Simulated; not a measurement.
# In2Tl2Se4, PBE with spin-orbit coupling: a self-consistent calculation at fixed positions

Program: an electronic-structure code (development build), plane waves with its own PAW datasets. The cell is strained, with displaced atoms. It was generated, and needn't be a real material.

## Input

Lengths are in Å, energies in eV and positions fractional. Keys for the starting density, mixing and convergence are left out.

```yaml
crystal:
  lattice:
    - [-4.059135, 4.112304, 3.566935]
    - [3.991608, -4.059108, 3.42456]
    - [4.005692, 4.005665, -3.504198]
  atoms:
    - { symbol: In, position: [0.784021, 0.247199, 0.568642] }
    - { symbol: In, position: [0.261759, 0.82275, 0.559831] }
    - { symbol: Tl, position: [0.229793, 0.205747, 0.926495] }
    - { symbol: Tl, position: [0.750637, 0.716633, 0.953294] }
    - { symbol: Se, position: [0.650807, 0.126776, 0.826286] }
    - { symbol: Se, position: [0.162794, 0.294932, 0.470825] }
    - { symbol: Se, position: [0.344541, 0.830407, 0.121013] }
    - { symbol: Se, position: [0.858492, 0.718639, 0.521523] }
kpoints:
  mp_grid: { grid: [4, 4, 3], shift: [0.0, 0.5, 0.5] }
magnetization:
  noncollinear: true
  spin_orbit: true
scf:
  occupations: { method: fermi_dirac }
hamiltonian:
  pseudopotentials: { kind: paw_fr }
  xc: pbe
basis:
  ecutwfc: 420
```

## Result

- Free energy: -56037.0168 eV per cell, -7004.6271 eV per atom (its zero depends on the PAW datasets)
- Energy extrapolated to zero smearing: -56037.0127 eV per cell
- Valence electrons: 116
- k-points at the start of the run: 24
- Spin: spinor wavefunctions, with every site's spin moment under 0.01 μB

Electrons near each atom are the smooth valence density's integral over a sphere (radii in Å: In 1.40, Tl 1.40, Se 1.40). The spheres may overlap, only waves up to 11 Å⁻¹ are summed, and the values aren't ionic charges.

| Atom | Electrons |
|---|---|
| In 1 | 11.48 |
| In 2 | 11.71 |
| Tl 3 | 11.24 |
| Tl 4 | 11.16 |
| Se 5 | 15.41 |
| Se 6 | 14.85 |
| Se 7 | 14.83 |
| Se 8 | 15.02 |

Long-wave Fourier components of the smooth valence density, as the integral over the cell of the density times exp(-iG·r), in electrons:

| h k l | d, Å | Re | Im |
|---|---|---|---|
| 1 -1 0 | 5.734 | -9.18 | -2.42 |
| 0 0 1 | 5.659 | -11.3 | 18.2 |
| 1 0 0 | 5.337 | 2.89 | -1.59 |
| 1 0 -1 | 5.314 | -4.91 | -0.40 |
| 0 1 -1 | 5.257 | -3.47 | -1.23 |
| 0 1 0 | 5.212 | 15.3 | 1.64 |
| 1 -1 1 | 4.058 | 4.56 | -2.90 |
| 1 -1 -1 | 3.998 | -2.86 | 3.73 |
| 1 1 -1 | 3.495 | 13.4 | -2.97 |
| 2 -1 0 | 3.257 | 30.8 | -3.28 |
| 2 -1 -1 | 3.236 | -24.3 | 6.27 |
| 1 0 1 | 3.207 | -37.6 | -1.72 |
| 1 -2 1 | 3.198 | 34.5 | -0.55 |
| 0 1 -2 | 3.194 | -30.7 | 8.76 |

This state isn't known to be the ground state.
